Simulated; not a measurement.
# Bi2IO4Sb, PBE: a self-consistent calculation at fixed positions

Program: an electronic-structure code (development build), plane waves with its own PAW datasets. The cell is a known structure type with other elements put in, at an estimated volume. It was generated, and needn't be a real material.

## Input

Lengths are in Å, energies in eV and positions fractional. Keys for the starting density, mixing and convergence are left out.

```yaml
crystal:
  lattice:
    - [3.870743, 0.0, 0.0]
    - [0.0, 3.870743, 0.0]
    - [0.0, 0.0, 9.542655]
  atoms:
    - { symbol: Bi, position: [0.5, 0.5, 0.7428] }
    - { symbol: Bi, position: [0.5, 0.5, 0.2572] }
    - { symbol: I, position: [0.0, 0.0, 0.5] }
    - { symbol: O, position: [0.5, 0.0, 0.86] }
    - { symbol: O, position: [0.0, 0.5, 0.86] }
    - { symbol: O, position: [0.5, 0.0, 0.14] }
    - { symbol: O, position: [0.0, 0.5, 0.14] }
    - { symbol: Sb, position: [0.0, 0.0, 0.0] }
kpoints:
  mp_grid: { grid: [5, 5, 2], shift: [0.0, 0.0, 0.0] }
magnetization:
  spin_polarized: false
scf:
  occupations: { method: fermi_dirac, width: 0.122 }
  lower_state_search: "off"
hamiltonian:
  pseudopotentials: { kind: paw }
  xc: pbe
basis:
  ecutwfc: 420
```

## Result

- Free energy: -41058.1960 eV per cell, -5132.2745 eV per atom (its zero depends on the PAW datasets)
- Energy extrapolated to zero smearing: -41058.1871 eV per cell
- Valence electrons: 86
- k-points at the start of the run: 12
- Spin: not polarised

Electrons near each atom are the smooth valence density's integral over a sphere (radii in Å: Bi 1.40, I 1.40, O 0.95, Sb 1.40). The spheres may overlap, only waves up to 11 Å⁻¹ are summed, and the values aren't ionic charges.

| Atom | Electrons |
|---|---|
| Bi 1 | 12.75 |
| Bi 2 | 12.75 |
| I 3 | 15.13 |
| O 4 | 5.68 |
| O 5 | 5.68 |
| O 6 | 5.68 |
| O 7 | 5.68 |
| Sb 8 | 12.94 |

Long-wave Fourier components of the smooth valence density, as its integral over the cell times exp(-iG·r), in electrons:

| h k l | d, Å | Re | Im |
|---|---|---|---|
| 0 0 1 | 9.543 | 11.6 | 0.00 |
| 0 0 2 | 4.771 | -0.97 | 0.00 |
| 0 1 0 | 3.871 | 3.21 | 0.00 |
| 1 0 0 | 3.871 | 3.21 | 0.00 |
| 0 1 1 | 3.587 | -0.65 | 0.00 |
| 0 1 -1 | 3.587 | -0.65 | 0.00 |
| 1 0 1 | 3.587 | -0.65 | 0.00 |
| 1 0 -1 | 3.587 | -0.65 | 0.00 |
| 0 0 3 | 3.181 | -15.5 | 0.00 |
| 0 1 2 | 3.006 | 34.6 | 0.00 |
| 0 1 -2 | 3.006 | 34.6 | 0.00 |
| 1 0 2 | 3.006 | 34.6 | 0.00 |
| 1 0 -2 | 3.006 | 34.6 | 0.00 |
| 1 1 0 | 2.737 | 14.7 | 0.00 |

This state isn't known to be the ground state.
